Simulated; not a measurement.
# VF3K, r2SCANh: a self-consistent calculation at fixed positions

Program: an electronic-structure code (development build), plane waves with its own PAW datasets. The cell is strained, with displaced atoms. It was generated, and needn't be a real material.

## Input

Lengths are in Å, energies in eV and positions fractional. Keys for the starting density, mixing and convergence are left out.

```yaml
crystal:
  lattice:
    - [3.98622, 0.021512, 0.069016]
    - [0.021512, 4.02697, -0.041383]
    - [0.069016, -0.041383, 4.003173]
  atoms:
    - { symbol: V, position: [0.440225, 0.531124, 0.455948], spin: 2.0 }
    - { symbol: F, position: [0.480705, 0.509935, 0.043881], spin: 0.0 }
    - { symbol: F, position: [0.037128, 0.516429, 0.498246], spin: 0.0 }
    - { symbol: F, position: [0.456431, 0.052988, 0.493627], spin: 0.0 }
    - { symbol: K, position: [0.990244, 0.995401, 0.963376], spin: 0.0 }
kpoints:
  mp_grid: { grid: [3, 3, 3], shift: [0, 0, 0] }
magnetization:
  spin_polarized: true
scf:
  occupations: { method: cold, width: 0.0216 }
hamiltonian:
  pseudopotentials: { kind: paw }
  xc: r2scanh
basis:
  ecutwfc: 500
```

## Result

The hybrid ran on the mesh above. Its free energy and density were then corrected to a 5×5×5 mesh, by adding the change that an r2SCAN run showed between the two meshes.

- Free energy: -6891.2070 eV per cell, -1378.2414 eV per atom (its zero depends on the PAW datasets)
- Valence electrons: 43
- k-points at the start of the run: 14
- Spin: collinear
- Total spin moment of the cell: about 3.0 μB

Electrons near each atom are the smooth valence density's integral over a sphere (radii in Å: V 1.40, F 0.96, K 1.40). The spheres may overlap, only waves up to 11 Å⁻¹ are summed, and the values aren't ionic charges. The spin moments are the program's own, from other spheres that don't overlap.

| Atom | Electrons | Spin moment, μB |
|---|---|---|
| V 1 | 14.57 | 1.72 |
| F 2 | 6.92 | 0.06 |
| F 3 | 6.97 | 0.06 |
| F 4 | 6.81 | 0.03 |
| K 5 | 7.86 | 0.01 |

Long-wave Fourier components of the smooth valence density, as its integral over the cell times exp(-iG·r), in electrons:

| h k l | d, Å | Re | Im |
|---|---|---|---|
| 0 1 0 | 4.026 | -9.96 | 1.11 |
| 0 0 1 | 4.001 | -9.90 | -3.25 |
| 1 0 0 | 3.984 | -9.10 | -7.08 |
| 1 0 1 | 2.873 | 5.66 | 10.1 |
| 0 1 -1 | 2.868 | 7.11 | -4.50 |
| 1 1 0 | 2.848 | 7.75 | 4.30 |
| 1 -1 0 | 2.816 | 7.13 | 3.16 |
| 0 1 1 | 2.809 | 7.81 | 4.68 |
| 1 0 -1 | 2.775 | 7.77 | 0.47 |
| 1 -1 1 | 2.346 | 12.2 | -2.44 |
| 1 1 1 | 2.331 | 11.1 | -4.50 |
| 1 1 -1 | 2.309 | 10.1 | -0.35 |
| 1 -1 -1 | 2.261 | 9.48 | 1.14 |
| 0 2 0 | 2.013 | 19.7 | -5.98 |

This state isn't known to be the ground state. A hybrid can settle in a wrong state on a partly filled d or f shell, so these values are doubtful.
